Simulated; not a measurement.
# C31, r2SCAN: a self-consistent calculation at fixed positions

Program: an electronic-structure code (development build), plane waves with its own PAW datasets. The cell is a crystal's, with a point defect. It was generated, and needn't be a real material.

## Input

Lengths are in Å, energies in eV and positions fractional. Keys for the starting density, mixing and convergence are left out.

```yaml
crystal:
  lattice:
    - [-3.59863217, 3.59863217, 3.59863217]
    - [3.59863217, -3.59863217, 3.59863217]
    - [3.59863217, 3.59863217, -3.59863217]
  atoms:
    - { symbol: C, position: [0.0, 0.25, 0.75] }
    - { symbol: C, position: [0.0, 0.5, 0.5] }
    - { symbol: C, position: [0.0, 0.75, 0.25] }
    - { symbol: C, position: [0.25, 0.0, 0.75] }
    - { symbol: C, position: [0.25, 0.25, 0.5] }
    - { symbol: C, position: [0.25, 0.5, 0.25] }
    - { symbol: C, position: [0.25, 0.75, 0.0] }
    - { symbol: C, position: [0.5, 0.0, 0.5] }
    - { symbol: C, position: [0.5, 0.25, 0.25] }
    - { symbol: C, position: [0.5, 0.5, 0.0] }
    - { symbol: C, position: [0.5, 0.75, 0.75] }
    - { symbol: C, position: [0.75, 0.0, 0.25] }
    - { symbol: C, position: [0.75, 0.25, 0.0] }
    - { symbol: C, position: [0.75, 0.5, 0.75] }
    - { symbol: C, position: [0.75, 0.75, 0.5] }
    - { symbol: C, position: [0.257494429, 0.257494429, 0.257494429], spin: 0.75 }
    - { symbol: C, position: [0.25, 0.5, 0.0] }
    - { symbol: C, position: [0.25, 0.75, 0.75] }
    - { symbol: C, position: [0.25, 0.0, 0.5] }
    - { symbol: C, position: [0.5, 0.25, 0.0] }
    - { symbol: C, position: [0.5, 0.5, 0.75] }
    - { symbol: C, position: [0.5, 0.75, 0.5] }
    - { symbol: C, position: [0.5, 0.0, 0.25] }
    - { symbol: C, position: [0.75, 0.25, 0.75] }
    - { symbol: C, position: [0.75, 0.5, 0.5] }
    - { symbol: C, position: [0.75, 0.75, 0.25] }
    - { symbol: C, position: [0.742505571, 0.0, 0.0], spin: 0.75 }
    - { symbol: C, position: [0.0, 0.25, 0.5] }
    - { symbol: C, position: [0.0, 0.5, 0.25] }
    - { symbol: C, position: [0.0, 0.742505571, 0.0], spin: 0.75 }
    - { symbol: C, position: [0.0, 0.0, 0.742505571], spin: 0.75 }
kpoints:
  mp_grid: { grid: [4, 4, 4], shift: [0.0, 0.0, 0.0] }
magnetization:
  spin_polarized: true
scf:
  occupations: { method: gaussian, width: 0.0152 }
hamiltonian:
  pseudopotentials: { kind: paw }
  xc: r2scan
basis:
  ecutwfc: 500
total_charge: -1
```

## Result

- Free energy: -7777.9256 eV per cell, -250.9008 eV per atom (its zero depends on the PAW datasets)
- Energy extrapolated to zero smearing: -7777.9256 eV per cell
- Valence electrons: 125
- k-points at the start of the run: 8
- Spin: collinear
- Total spin moment of the cell: about 3.0 μB

Electrons near each atom are the smooth valence density's integral over a sphere (radii in Å: C 1.06). The spheres may overlap, only waves up to 11 Å⁻¹ are summed, and the values aren't ionic charges. The spin moments are the program's own, from other spheres that don't overlap.

| Atom | Electrons | Spin moment, μB |
|---|---|---|
| C 1 | 4.67 | -0.01 |
| C 2 | 4.66 | 0.01 |
| C 3 | 4.67 | -0.01 |
| C 4 | 4.67 | -0.01 |
| C 5 | 4.67 | -0.01 |
| C 6 | 4.67 | -0.01 |
| C 7 | 4.67 | -0.01 |
| C 8 | 4.66 | 0.01 |
| C 9 | 4.67 | -0.01 |
| C 10 | 4.66 | 0.01 |
| C 11 | 4.67 | -0.01 |
| C 12 | 4.67 | -0.01 |
| C 13 | 4.67 | -0.01 |
| C 14 | 4.67 | -0.01 |
| C 15 | 4.67 | -0.01 |
| C 16 | 4.38 | 0.33 |
| C 17 | 4.66 | 0.03 |
| C 18 | 4.66 | 0.03 |
| C 19 | 4.66 | 0.03 |
| C 20 | 4.66 | 0.03 |
| C 21 | 4.66 | 0.03 |
| C 22 | 4.66 | 0.03 |
| C 23 | 4.66 | 0.03 |
| C 24 | 4.66 | 0.03 |
| C 25 | 4.66 | 0.03 |
| C 26 | 4.66 | 0.03 |
| C 27 | 4.38 | 0.33 |
| C 28 | 4.66 | 0.03 |
| C 29 | 4.66 | 0.03 |
| C 30 | 4.38 | 0.33 |
| C 31 | 4.38 | 0.33 |

Long-wave Fourier components of the smooth valence density, as its integral over the cell times exp(-iG·r), in electrons:

| h k l | d, Å | Re | Im |
|---|---|---|---|
| 1 0 -1 | 5.089 | -3.39 | 0.00 |
| 1 -1 0 | 5.089 | -3.39 | 0.00 |
| 0 0 1 | 5.089 | -3.39 | 0.00 |
| 0 1 0 | 5.089 | -3.39 | 0.00 |
| 0 1 -1 | 5.089 | -3.39 | 0.00 |
| 1 0 0 | 5.089 | -3.39 | 0.00 |
| 1 -1 -1 | 3.599 | -3.09 | 0.00 |
| 1 1 -1 | 3.599 | -3.09 | 0.00 |
| 1 -1 1 | 3.599 | -3.09 | 0.00 |
| 1 0 -2 | 2.938 | -2.35 | 0.23 |
| 1 -2 0 | 2.938 | -2.35 | 0.23 |
| 2 -1 0 | 2.938 | -2.35 | -0.23 |
| 2 -1 -1 | 2.938 | -2.35 | -0.23 |
| 0 1 1 | 2.938 | -2.35 | 0.23 |

This state isn't known to be the ground state.
